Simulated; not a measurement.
# La3In, PBEsol: a self-consistent calculation at fixed positions

Program: an electronic-structure code (development build), plane waves with its own PAW datasets. The cell is strained, with displaced atoms. It was generated, and needn't be a real material.

## Input

Lengths are in Å, energies in eV and positions fractional. Keys for the starting density, mixing and convergence are left out.

```yaml
crystal:
  lattice:
    - [5.071184, -0.021423, -0.01702]
    - [-0.021423, 5.08017, 0.013871]
    - [-0.01702, 0.013871, 5.20428]
  atoms:
    - { symbol: La, position: [0.002017, 0.481156, 0.473406] }
    - { symbol: La, position: [0.482678, 0.994091, 0.493502] }
    - { symbol: La, position: [0.49391, 0.524739, 0.022065] }
    - { symbol: In, position: [0.01411, 0.013271, 0.006754] }
kpoints:
  mp_grid: { grid: [4, 4, 4], shift: [0.0, 0.5, 0.0] }
magnetization:
  spin_polarized: false
scf:
  occupations: { method: cold, width: 0.1426 }
  lower_state_search: "off"
hamiltonian:
  pseudopotentials: { kind: paw }
  xc: pbesol
basis:
  ecutwfc: 420
```

## Result

- Free energy: -24010.2826 eV per cell, -6002.5707 eV per atom (its zero depends on the PAW datasets)
- Energy extrapolated to zero smearing: -24010.2764 eV per cell
- Valence electrons: 46
- k-points at the start of the run: 32
- Spin: not polarised

Electrons near each atom are the smooth valence density's integral over a sphere (radii in Å: La 1.40, In 1.40). The spheres may overlap, only waves up to 11 Å⁻¹ are summed, and the values aren't ionic charges.

| Atom | Electrons |
|---|---|
| La 1 | 8.27 |
| La 2 | 8.27 |
| La 3 | 8.27 |
| In 4 | 11.46 |

Long-wave Fourier components of the smooth valence density, as its integral over the cell times exp(-iG·r), in electrons:

| h k l | d, Å | Re | Im |
|---|---|---|---|
| 0 0 1 | 5.204 | 3.14 | -3.09 |
| 0 1 0 | 5.080 | 3.24 | -0.34 |
| 1 0 0 | 5.071 | 3.16 | -2.14 |
| 0 1 1 | 3.645 | 3.53 | 1.50 |
| 1 0 -1 | 3.644 | 3.75 | -0.05 |
| 0 1 -1 | 3.626 | 3.57 | -0.52 |
| 1 0 1 | 3.620 | 3.54 | -0.64 |
| 1 -1 0 | 3.604 | 3.53 | 1.26 |
| 1 1 0 | 3.574 | 3.51 | -3.37 |
| 1 -1 -1 | 2.975 | 18.7 | 0.52 |
| 1 -1 1 | 2.951 | 18.8 | 0.41 |
| 1 1 -1 | 2.947 | 18.8 | -0.70 |
| 1 1 1 | 2.945 | 18.3 | -0.81 |
| 0 0 2 | 2.602 | 15.3 | -0.10 |

This state isn't known to be the ground state.
